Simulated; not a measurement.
# WOSb4, r2SCAN: a self-consistent calculation at fixed positions

Program: an electronic-structure code (development build), plane waves with its own PAW datasets. The cell is a known structure type with other elements put in, then strained and with its atoms displaced. It was generated, and needn't be a real material.

## Input

Lengths are in Å, energies in eV and positions fractional. Keys for the starting density, mixing and convergence are left out.

```yaml
crystal:
  lattice:
    - [-0.152321, -0.117928, 3.921178]
    - [4.234417, -4.251959, 1.924087]
    - [4.469815, 4.335036, -2.247412]
  atoms:
    - { symbol: W, position: [0.980903, 0.008206, 0.999279] }
    - { symbol: O, position: [0.538799, 0.000158, 0.999224] }
    - { symbol: Sb, position: [0.335633, 0.813001, 0.323501] }
    - { symbol: Sb, position: [0.158878, 0.677129, 0.814724] }
    - { symbol: Sb, position: [0.811623, 0.185281, 0.673344] }
    - { symbol: Sb, position: [0.015974, 0.324959, 0.193447] }
kpoints:
  mp_grid: { grid: [5, 3, 3], shift: [0.5, 0.0, 0.5] }
magnetization:
  spin_polarized: false
scf:
  occupations: { method: fermi_dirac }
  lower_state_search: "off"
hamiltonian:
  pseudopotentials: { kind: paw }
  xc: r2scan
basis:
  ecutwfc: 500
```

## Result

- Free energy: -36954.0238 eV per cell, -6159.0040 eV per atom (its zero depends on the PAW datasets)
- Energy extrapolated to zero smearing: -36953.9645 eV per cell
- Valence electrons: 80
- k-points at the start of the run: 23
- Spin: not polarised

Electrons near each atom are the smooth valence density's integral over a sphere (radii in Å: W 1.40, O 0.95, Sb 1.40). The spheres may overlap, only waves up to 11 Å⁻¹ are summed, and the values aren't ionic charges.

| Atom | Electrons |
|---|---|
| W 1 | 14.15 |
| O 2 | 5.84 |
| Sb 3 | 13.27 |
| Sb 4 | 13.17 |
| Sb 5 | 13.28 |
| Sb 6 | 13.29 |

Long-wave Fourier components of the smooth valence density, as its integral over the cell times exp(-iG·r), in electrons:

| h k l | d, Å | Re | Im |
|---|---|---|---|
| 0 0 1 | 6.108 | 15.2 | -0.30 |
| 0 1 0 | 6.011 | 15.8 | -0.51 |
| 0 1 1 | 4.342 | 7.37 | 0.47 |
| 0 1 -1 | 4.228 | 7.70 | -0.22 |
| 1 0 -1 | 3.668 | 19.9 | -5.65 |
| 1 1 -1 | 3.629 | 20.5 | -7.77 |
| 1 0 0 | 3.471 | 17.8 | -6.44 |
| 1 1 0 | 3.468 | 19.5 | -5.85 |
| 0 0 2 | 3.054 | -11.5 | 0.54 |
| 0 2 0 | 3.006 | -11.2 | -0.77 |
| 1 0 -2 | 2.896 | -23.0 | 15.7 |
| 1 1 -2 | 2.860 | -0.07 | 2.64 |
| 1 -1 -1 | 2.794 | 0.88 | 3.71 |
| 0 1 2 | 2.752 | -10.0 | -0.40 |

This state isn't known to be the ground state.
